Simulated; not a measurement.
# Mn2Cr4O8, r2SCAN: a self-consistent calculation at fixed positions

Program: an electronic-structure code (development build), plane waves with its own PAW datasets. The cell is a known structure type with other elements put in, at an estimated volume. It was generated, and needn't be a real material.

## Input

Lengths are in Å, energies in eV and positions fractional. Keys for the starting density, mixing and convergence are left out.

```yaml
crystal:
  lattice:
    - [0.0, 4.11692666, 4.11692666]
    - [4.11692666, 0.0, 4.11692666]
    - [4.11692666, 4.11692666, 0.0]
  atoms:
    - { symbol: Mn, position: [0.125, 0.125, 0.125] }
    - { symbol: Mn, position: [0.875, 0.875, 0.875] }
    - { symbol: Cr, position: [0.5, 0.5, 0.5] }
    - { symbol: Cr, position: [0.0, 0.5, 0.5] }
    - { symbol: Cr, position: [0.5, 0.5, 0.0] }
    - { symbol: Cr, position: [0.5, 0.0, 0.5] }
    - { symbol: O, position: [0.2665, 0.2665, 0.2665] }
    - { symbol: O, position: [0.2995, 0.7335, 0.7335] }
    - { symbol: O, position: [0.2665, 0.2665, 0.7005] }
    - { symbol: O, position: [0.7335, 0.2995, 0.7335] }
    - { symbol: O, position: [0.7005, 0.2665, 0.2665] }
    - { symbol: O, position: [0.7335, 0.7335, 0.7335] }
    - { symbol: O, position: [0.2665, 0.7005, 0.2665] }
    - { symbol: O, position: [0.7335, 0.7335, 0.2995] }
kpoints:
  mp_grid: { grid: [4, 4, 4], shift: [0.0, 0.0, 0.0] }
magnetization:
  spin_polarized: false
scf:
  occupations: { method: fermi_dirac }
  lower_state_search: "off"
hamiltonian:
  pseudopotentials: { kind: paw }
  xc: r2scan
basis:
  ecutwfc: 500
```

## Result

- Free energy: -25884.2187 eV per cell, -1848.8728 eV per atom (its zero depends on the PAW datasets)
- Energy extrapolated to zero smearing: -25883.9197 eV per cell
- Valence electrons: 134
- k-points at the start of the run: 8
- Spin: not polarised

Electrons near each atom are the smooth valence density's integral over a sphere (radii in Å: Mn 1.40, Cr 1.40, O 0.95). The spheres may overlap, only waves up to 11 Å⁻¹ are summed, and the values aren't ionic charges.

| Atom | Electrons |
|---|---|
| Mn 1 | 14.58 |
| Mn 2 | 14.58 |
| Cr 3 | 14.65 |
| Cr 4 | 14.65 |
| Cr 5 | 14.65 |
| Cr 6 | 14.65 |
| O 7 | 5.82 |
| O 8 | 5.82 |
| O 9 | 5.82 |
| O 10 | 5.82 |
| O 11 | 5.82 |
| O 12 | 5.82 |
| O 13 | 5.82 |
| O 14 | 5.82 |

Long-wave Fourier components of the smooth valence density, as its integral over the cell times exp(-iG·r), in electrons:

| h k l | d, Å | Re | Im |
|---|---|---|---|
| 0 0 1 | 4.754 | -11.9 | 0.00 |
| 0 1 0 | 4.754 | -11.9 | 0.00 |
| 1 0 0 | 4.754 | -11.9 | 0.00 |
| 1 1 1 | 4.754 | 11.9 | 0.00 |
| 0 1 -1 | 2.911 | 21.8 | 0.00 |
| 1 0 -1 | 2.911 | 21.8 | 0.00 |
| 1 1 2 | 2.911 | -21.8 | 0.00 |
| 1 2 1 | 2.911 | -21.8 | 0.00 |
| 1 -1 0 | 2.911 | 21.8 | 0.00 |
| 2 1 1 | 2.911 | -21.8 | 0.00 |
| 0 1 2 | 2.483 | -27.6 | 0.00 |
| 0 2 1 | 2.483 | -27.6 | 0.00 |
| 1 0 2 | 2.483 | -27.6 | 0.00 |
| 1 1 -1 | 2.483 | 27.6 | 0.00 |

This state isn't known to be the ground state.
